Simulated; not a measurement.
# Ca4Cd2As4, PBE: a self-consistent calculation at fixed positions

Program: an electronic-structure code (development build), plane waves with its own PAW datasets. The cell is a crystal's, with a point defect. It was generated, and needn't be a real material.

## Input

Lengths are in Å, energies in eV and positions fractional. Keys for the starting density, mixing and convergence are left out.

```yaml
crystal:
  lattice:
    - [4.513158, 0.008935, -0.039377]
    - [2.239494, -8.392932, -0.050826]
    - [0.065153, -0.026944, -7.281343]
  atoms:
    - { symbol: Ca, position: [0.298707, 0.391052, 0.44586] }
    - { symbol: Ca, position: [0.683431, 0.599997, 0.944095] }
    - { symbol: Ca, position: [0.464488, 0.068676, 0.77229] }
    - { symbol: Cd, position: [0.537367, 0.937229, 0.280584] }
    - { symbol: Ca, position: [0.104639, 0.797601, 0.614668] }
    - { symbol: Cd, position: [0.886856, 0.192825, 0.096416] }
    - { symbol: As, position: [0.054075, 0.867347, 0.984752] }
    - { symbol: As, position: [0.949009, 0.141136, 0.491629] }
    - { symbol: As, position: [0.329904, 0.356458, 0.003591] }
    - { symbol: As, position: [0.694763, 0.620931, 0.49282] }
kpoints:
  mp_grid: { grid: [4, 2, 3], shift: [0.5, 0.5, 0.5] }
magnetization:
  spin_polarized: false
scf:
  occupations: { method: fermi_dirac }
  lower_state_search: "off"
hamiltonian:
  pseudopotentials: { kind: paw }
  xc: pbe
basis:
  ecutwfc: 420
```

## Result

- Free energy: -43208.6107 eV per cell, -4320.8611 eV per atom (its zero depends on the PAW datasets)
- Energy extrapolated to zero smearing: -43208.6062 eV per cell
- Valence electrons: 140
- k-points at the start of the run: 12
- Spin: not polarised

Electrons near each atom are the smooth valence density's integral over a sphere (radii in Å: Ca 1.40, Cd 1.40, As 1.40). The spheres may overlap, only waves up to 11 Å⁻¹ are summed, and the values aren't ionic charges.

| Atom | Electrons |
|---|---|
| Ca 1 | 8.39 |
| Ca 2 | 8.35 |
| Ca 3 | 8.44 |
| Cd 4 | 18.52 |
| Ca 5 | 8.57 |
| Cd 6 | 18.72 |
| As 7 | 14.01 |
| As 8 | 14.00 |
| As 9 | 14.05 |
| As 10 | 14.04 |

Long-wave Fourier components of the smooth valence density, as the integral over the cell of the density times exp(-iG·r), in electrons:

| h k l | d, Å | Re | Im |
|---|---|---|---|
| 0 1 0 | 8.397 | 20.0 | -7.79 |
| 0 0 1 | 7.280 | 6.17 | -14.5 |
| 0 1 1 | 5.521 | -6.16 | -21.0 |
| 0 1 -1 | 5.481 | 11.9 | -1.68 |
| 1 0 0 | 4.362 | 3.40 | 8.62 |
| 1 1 0 | 4.354 | 4.50 | -5.76 |
| 0 2 0 | 4.199 | -4.32 | -0.50 |
| 1 1 1 | 3.768 | 3.26 | 18.4 |
| 1 0 1 | 3.767 | 15.0 | -0.95 |
| 1 0 -1 | 3.717 | -4.72 | -12.1 |
| 1 1 -1 | 3.706 | 17.6 | 7.33 |
| 0 2 1 | 3.649 | 1.47 | 16.4 |
| 0 0 2 | 3.640 | 41.0 | -0.94 |
| 0 2 -1 | 3.625 | -17.6 | 22.5 |

This state isn't known to be the ground state.
